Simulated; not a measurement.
# In2P, r2SCAN: a self-consistent calculation at fixed positions

Program: an electronic-structure code (development build), plane waves with its own PAW datasets. The cell is a known structure type with other elements put in, at an estimated volume. It was generated, and needn't be a real material.

## Input

Lengths are in Å, energies in eV and positions fractional. Keys for the starting density, mixing and convergence are left out.

```yaml
crystal:
  lattice:
    - [4.559492, 0.0, 0.0]
    - [-2.279746, 3.948636, 0.0]
    - [0.0, 0.0, 4.324659]
  atoms:
    - { symbol: In, position: [0.3333, 0.6667, 0.5] }
    - { symbol: In, position: [0.6666, 0.3333, 0.5] }
    - { symbol: P, position: [0.0, 0.0, 0.0] }
kpoints:
  mp_grid: { grid: [5, 5, 4], shift: [0.0, 0.0, 0.0] }
magnetization:
  spin_polarized: false
scf:
  occupations: { method: cold, width: 0.2565 }
  lower_state_search: "off"
hamiltonian:
  pseudopotentials: { kind: paw }
  xc: r2scan
basis:
  ecutwfc: 500
```

## Result

- Free energy: -11980.7219 eV per cell, -3993.5740 eV per atom (its zero depends on the PAW datasets)
- Energy extrapolated to zero smearing: -11980.7307 eV per cell
- Valence electrons: 31
- k-points at the start of the run: 27
- Spin: not polarised

Electrons near each atom are the smooth valence density's integral over a sphere (radii in Å: In 1.40, P 1.39). The spheres may overlap, only waves up to 11 Å⁻¹ are summed, and the values aren't ionic charges.

| Atom | Electrons |
|---|---|
| In 1 | 11.52 |
| In 2 | 11.52 |
| P 3 | 3.97 |

Long-wave Fourier components of the smooth valence density, as its integral over the cell times exp(-iG·r), in electrons:

| h k l | d, Å | Re | Im |
|---|---|---|---|
| 0 0 1 | 4.325 | -16.3 | 0.00 |
| 0 1 0 | 3.949 | -6.40 | 0.00 |
| 1 0 0 | 3.949 | -6.41 | 0.00 |
| 1 -1 0 | 3.949 | -6.41 | 0.00 |
| 0 1 1 | 2.916 | 8.92 | 0.00 |
| 0 1 -1 | 2.916 | 8.92 | 0.00 |
| 1 0 1 | 2.916 | 8.92 | 0.00 |
| 1 0 -1 | 2.916 | 8.92 | 0.00 |
| 1 -1 1 | 2.916 | 8.92 | 0.00 |
| 1 -1 -1 | 2.916 | 8.92 | 0.00 |
| 1 1 0 | 2.280 | 11.8 | 0.00 |
| 1 -2 0 | 2.280 | 11.8 | 0.00 |
| 2 -1 0 | 2.280 | 11.8 | 0.01 |
| 0 0 2 | 2.162 | 11.2 | 0.00 |

This state isn't known to be the ground state.
